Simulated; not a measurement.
# O4Na2Mn2, r2SCAN +U: a self-consistent calculation at fixed positions

Program: an electronic-structure code (development build), plane waves with its own PAW datasets. The cell matches entry 1527919 of the Crystallography Open Database, at 1.002 times its volume per atom.

## Input

Lengths are in Å, energies in eV and positions fractional. Keys for the starting density, mixing and convergence are left out.

```yaml
crystal:
  lattice:
    - [4.77367807, 0.0, 0.0]
    - [0.0, 2.85419913, 0.0]
    - [0.0, 0.0, 6.31486554]
  atoms:
    - { symbol: O, position: [0.25, 0.75, 0.875] }
    - { symbol: O, position: [0.75, 0.25, 0.125] }
    - { symbol: Na, position: [0.25, 0.25, 0.125] }
    - { symbol: Na, position: [0.75, 0.75, 0.875] }
    - { symbol: Mn, position: [0.25, 0.25, 0.625] }
    - { symbol: Mn, position: [0.75, 0.75, 0.375] }
    - { symbol: O, position: [0.25, 0.75, 0.375] }
    - { symbol: O, position: [0.75, 0.25, 0.625] }
kpoints:
  mp_grid: { grid: [4, 6, 3], shift: [0.0, 0.0, 0.5] }
magnetization:
  spin_polarized: true
scf:
  occupations: { method: cold, width: 0.1306 }
hamiltonian:
  pseudopotentials: { kind: paw }
  xc: r2scan
  hubbard:
    projectors: all-electron-ortho-atomic
    sites: [{ species: Mn, l: d, u: 3.68, j: 0.44 }]
basis:
  ecutwfc: 500
```

## Result

- Free energy: -13060.5294 eV per cell, -1632.5662 eV per atom (its zero depends on the PAW datasets)
- Energy extrapolated to zero smearing: -13060.5294 eV per cell
- Valence electrons: 72
- k-points at the start of the run: 38 (the crystal's symmetry wasn't imposed)
- Spin: collinear
- Total spin moment of the cell: about 0.0 μB

Electrons near each atom are the smooth valence density's integral over a sphere (radii in Å: O 0.95, Na 1.40, Mn 1.40). The spheres may overlap, only waves up to 11 Å⁻¹ are summed, and the values aren't ionic charges. The spin moments are the program's own, from other spheres that don't overlap.

| Atom | Electrons | Spin moment, μB |
|---|---|---|
| O 1 | 5.62 | -0.25 |
| O 2 | 5.62 | 0.25 |
| Na 3 | 8.91 | 0.00 |
| Na 4 | 8.91 | 0.00 |
| Mn 5 | 14.13 | 3.83 |
| Mn 6 | 14.13 | -3.83 |
| O 7 | 5.68 | -0.18 |
| O 8 | 5.68 | 0.18 |

Long-wave Fourier components of the smooth valence density, as its integral over the cell times exp(-iG·r), in electrons:

| h k l | d, Å | Re | Im |
|---|---|---|---|
| 0 0 1 | 6.315 | -7.27 | 0.00 |
| 1 0 1 | 3.808 | 5.91 | 0.00 |
| 1 0 -1 | 3.808 | -5.91 | 0.00 |
| 1 0 2 | 2.634 | -15.0 | 0.00 |
| 1 0 -2 | 2.634 | 15.0 | 0.00 |
| 0 1 1 | 2.601 | 4.29 | 0.00 |
| 0 1 -1 | 2.601 | -4.29 | 0.00 |
| 1 1 0 | 2.450 | -14.7 | 0.00 |
| 1 -1 0 | 2.450 | 14.7 | 0.00 |
| 2 0 0 | 2.387 | -44.4 | 0.00 |
| 1 1 1 | 2.284 | 3.72 | 0.00 |
| 1 1 -1 | 2.284 | 3.72 | 0.00 |
| 1 -1 1 | 2.284 | -3.72 | 0.00 |
| 1 -1 -1 | 2.284 | -3.72 | 0.00 |

This state isn't known to be the ground state.
